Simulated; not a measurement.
# CrF, a composed functional: a self-consistent calculation at fixed positions

Program: an electronic-structure code (development build), plane waves with its own PAW datasets. The cell is a known structure type with other elements put in, at an estimated volume. It was generated, and needn't be a real material.

## Input

Lengths are in Å, energies in eV and positions fractional. Keys for the starting density, mixing and convergence are left out.

```yaml
crystal:
  lattice:
    - [0.0, 2.143597, 2.143597]
    - [2.143597, 0.0, 2.143597]
    - [2.143597, 2.143597, 0.0]
  atoms:
    - { symbol: Cr, position: [0.0, 0.0, 0.0] }
    - { symbol: F, position: [0.5, 0.5, 0.5] }
kpoints:
  mp_grid: { grid: [4, 4, 4], shift: [0, 0, 0] }
magnetization:
  spin_polarized: false
scf:
  occupations: { method: fermi_dirac }
hamiltonian:
  pseudopotentials: { kind: paw }
  xc: { exchange: pbe, correlation: pbe, exx: { coeff: 0.139 } }
basis:
  ecutwfc: 420
```

## Result

The hybrid ran on the mesh above. Its free energy and density were then corrected to a 7×7×7 mesh, by adding the change that a PBE run showed between the two meshes.

- Free energy: -4181.5376 eV per cell, -2090.7688 eV per atom (its zero depends on the PAW datasets)
- Valence electrons: 21
- k-points at the start of the run: 8
- Spin: not polarised

Electrons near each atom are the smooth valence density's integral over a sphere (radii in Å: Cr 1.40, F 0.96). The spheres may overlap, only waves up to 11 Å⁻¹ are summed, and the values aren't ionic charges.

| Atom | Electrons |
|---|---|
| Cr 1 | 13.51 |
| F 2 | 6.82 |

Long-wave Fourier components of the smooth valence density, as its integral over the cell times exp(-iG·r), in electrons:

| h k l | d, Å | Re | Im |
|---|---|---|---|
| 0 0 1 | 2.475 | 3.46 | 0.00 |
| 0 1 0 | 2.475 | 3.46 | 0.00 |
| 1 0 0 | 2.475 | 3.46 | 0.00 |
| 1 1 1 | 2.475 | 3.46 | 0.00 |
| 0 1 1 | 2.144 | 11.4 | 0.00 |
| 1 0 1 | 2.144 | 11.4 | 0.00 |
| 1 1 0 | 2.144 | 11.4 | 0.00 |
| 0 1 -1 | 1.516 | 7.42 | 0.00 |
| 1 0 -1 | 1.516 | 7.42 | 0.00 |
| 1 1 2 | 1.516 | 7.42 | 0.00 |
| 1 2 1 | 1.516 | 7.42 | 0.00 |
| 1 -1 0 | 1.516 | 7.42 | 0.00 |
| 2 1 1 | 1.516 | 7.42 | 0.00 |
| 0 1 2 | 1.293 | 1.35 | 0.00 |

This state isn't known to be the ground state.
